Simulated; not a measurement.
# Si2ThOs2, HSE06: a self-consistent calculation at fixed positions

Program: an electronic-structure code (development build), plane waves with its own PAW datasets. The cell is strained, with displaced atoms. It was generated, and needn't be a real material.

## Input

Lengths are in Å, energies in eV and positions fractional. Keys for the starting density, mixing and convergence are left out.

```yaml
crystal:
  lattice:
    - [-0.03268, 4.207067, -0.012297]
    - [4.203688, -0.03268, 0.023661]
    - [2.057803, 2.10159, -4.901456]
  atoms:
    - { symbol: Si, position: [0.376437, 0.340474, 0.282267] }
    - { symbol: Si, position: [0.623871, 0.588409, 0.749109] }
    - { symbol: Th, position: [0.001955, 0.022468, 0.991366] }
    - { symbol: Os, position: [0.779791, 0.235528, 0.502986], spin: 2.0 }
    - { symbol: Os, position: [0.268912, 0.695, 0.496889], spin: 2.0 }
kpoints:
  mp_grid: { grid: [3, 3, 2], shift: [0, 0, 0] }
magnetization:
  spin_polarized: true
scf:
  occupations: { method: fermi_dirac }
hamiltonian:
  pseudopotentials: { kind: paw }
  xc: hse06
basis:
  ecutwfc: 420
```

## Result

The hybrid ran on the mesh above. Its free energy and density were then corrected to a 5×5×4 mesh, by adding the change that a PBE run showed between the two meshes.

- Free energy: -37284.1177 eV per cell, -7456.8235 eV per atom (its zero depends on the PAW datasets)
- Valence electrons: 52
- k-points at the start of the run: 10
- Spin: collinear, with every site's spin moment under 0.01 μB

Electrons near each atom are the smooth valence density's integral over a sphere (radii in Å: Si 1.40, Th 1.40, Os 1.40). The spheres may overlap, only waves up to 11 Å⁻¹ are summed, and the values aren't ionic charges.

| Atom | Electrons |
|---|---|
| Si 1 | 4.32 |
| Si 2 | 4.02 |
| Th 3 | 8.50 |
| Os 4 | 15.24 |
| Os 5 | 15.27 |

Long-wave Fourier components of the smooth valence density, as its integral over the cell times exp(-iG·r), in electrons:

| h k l | d, Å | Re | Im |
|---|---|---|---|
| 0 0 1 | 4.907 | -18.7 | 0.45 |
| 0 1 0 | 3.879 | 0.31 | -2.09 |
| 1 0 1 | 3.874 | 2.28 | 0.69 |
| 1 0 0 | 3.858 | 3.88 | -0.18 |
| 0 1 1 | 3.848 | 6.69 | -0.10 |
| 1 -1 0 | 2.997 | -11.1 | 6.69 |
| 1 1 1 | 2.950 | -12.0 | -1.26 |
| 0 1 -1 | 2.596 | 5.19 | 0.16 |
| 1 0 2 | 2.590 | 4.79 | -0.14 |
| 1 0 -1 | 2.575 | 3.34 | -0.04 |
| 1 -1 1 | 2.571 | 16.5 | -5.04 |
| 0 1 2 | 2.568 | 1.16 | -0.60 |
| 1 -1 -1 | 2.544 | 16.1 | -5.22 |
| 1 1 0 | 2.533 | 17.1 | 0.60 |

This state isn't known to be the ground state.
